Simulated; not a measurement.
# Gd2Cu10, r2SCAN: a self-consistent calculation at fixed positions

Program: an electronic-structure code (development build), plane waves with its own PAW datasets. The cell is disordered. It was generated, and needn't be a real material.

## Input

Lengths are in Å, energies in eV and positions fractional. Keys for the starting density, mixing and convergence are left out.

```yaml
crystal:
  lattice:
    - [6.038206, 0.200921, 0.453433]
    - [-0.55487, 5.716625, 0.317153]
    - [0.308816, -0.915532, 5.089561]
  atoms:
    - { symbol: Gd, position: [0.665322, 0.564598, 0.547442] }
    - { symbol: Gd, position: [0.218875, 0.281653, 0.856052] }
    - { symbol: Cu, position: [0.798343, 0.286574, 0.101579] }
    - { symbol: Cu, position: [0.12818, 0.654231, 0.372304] }
    - { symbol: Cu, position: [0.867783, 0.889234, 0.252607] }
    - { symbol: Cu, position: [0.349858, 0.992181, 0.313471] }
    - { symbol: Cu, position: [0.982024, 0.661719, 0.864093] }
    - { symbol: Cu, position: [0.63399, 0.101948, 0.571746] }
    - { symbol: Cu, position: [0.620814, 0.933329, 0.954036] }
    - { symbol: Cu, position: [0.320145, 0.834966, 0.712075] }
    - { symbol: Cu, position: [0.063467, 0.253081, 0.383266] }
    - { symbol: Cu, position: [0.536402, 0.559564, 0.069358] }
kpoints:
  mp_grid: { grid: [3, 3, 4], shift: [0.0, 0.0, 0.5] }
magnetization:
  spin_polarized: false
scf:
  occupations: { method: gaussian, width: 0.1483 }
  lower_state_search: standard
hamiltonian:
  pseudopotentials: { kind: paw }
  xc: r2scan
basis:
  ecutwfc: 500
```

## Result

- Free energy: -84985.5594 eV per cell, -7082.1300 eV per atom (its zero depends on the PAW datasets)
- Energy extrapolated to zero smearing: -84985.5074 eV per cell
- Valence electrons: 226
- k-points at the start of the run: 18
- Spin: not polarised

Electrons near each atom are the smooth valence density's integral over a sphere (radii in Å: Gd 1.40, Cu 1.40). The spheres may overlap, only waves up to 11 Å⁻¹ are summed, and the values aren't ionic charges.

| Atom | Electrons |
|---|---|
| Gd 1 | 16.17 |
| Gd 2 | 16.06 |
| Cu 3 | 18.77 |
| Cu 4 | 18.74 |
| Cu 5 | 18.88 |
| Cu 6 | 18.75 |
| Cu 7 | 18.69 |
| Cu 8 | 18.77 |
| Cu 9 | 18.99 |
| Cu 10 | 18.91 |
| Cu 11 | 18.78 |
| Cu 12 | 18.72 |

Long-wave Fourier components of the smooth valence density, as its integral over the cell times exp(-iG·r), in electrons:

| h k l | d, Å | Re | Im |
|---|---|---|---|
| 1 0 0 | 6.004 | -1.20 | 9.53 |
| 0 1 0 | 5.700 | 13.3 | 16.2 |
| 0 0 1 | 5.101 | 1.03 | -16.7 |
| 1 -1 0 | 4.227 | -27.2 | 4.88 |
| 1 0 1 | 4.142 | 1.83 | 0.28 |
| 0 1 -1 | 4.052 | -1.64 | 9.07 |
| 1 1 0 | 4.047 | -13.2 | -5.67 |
| 1 0 -1 | 3.675 | -16.1 | 38.1 |
| 0 1 1 | 3.591 | -22.0 | -2.23 |
| 1 -1 1 | 3.576 | 21.9 | -3.10 |
| 1 1 -1 | 3.177 | 3.47 | 19.1 |
| 1 1 1 | 3.163 | -6.28 | -12.5 |
| 1 -1 -1 | 3.007 | 10.3 | 22.5 |
| 2 0 0 | 3.002 | -5.91 | -22.5 |

This state isn't known to be the ground state.
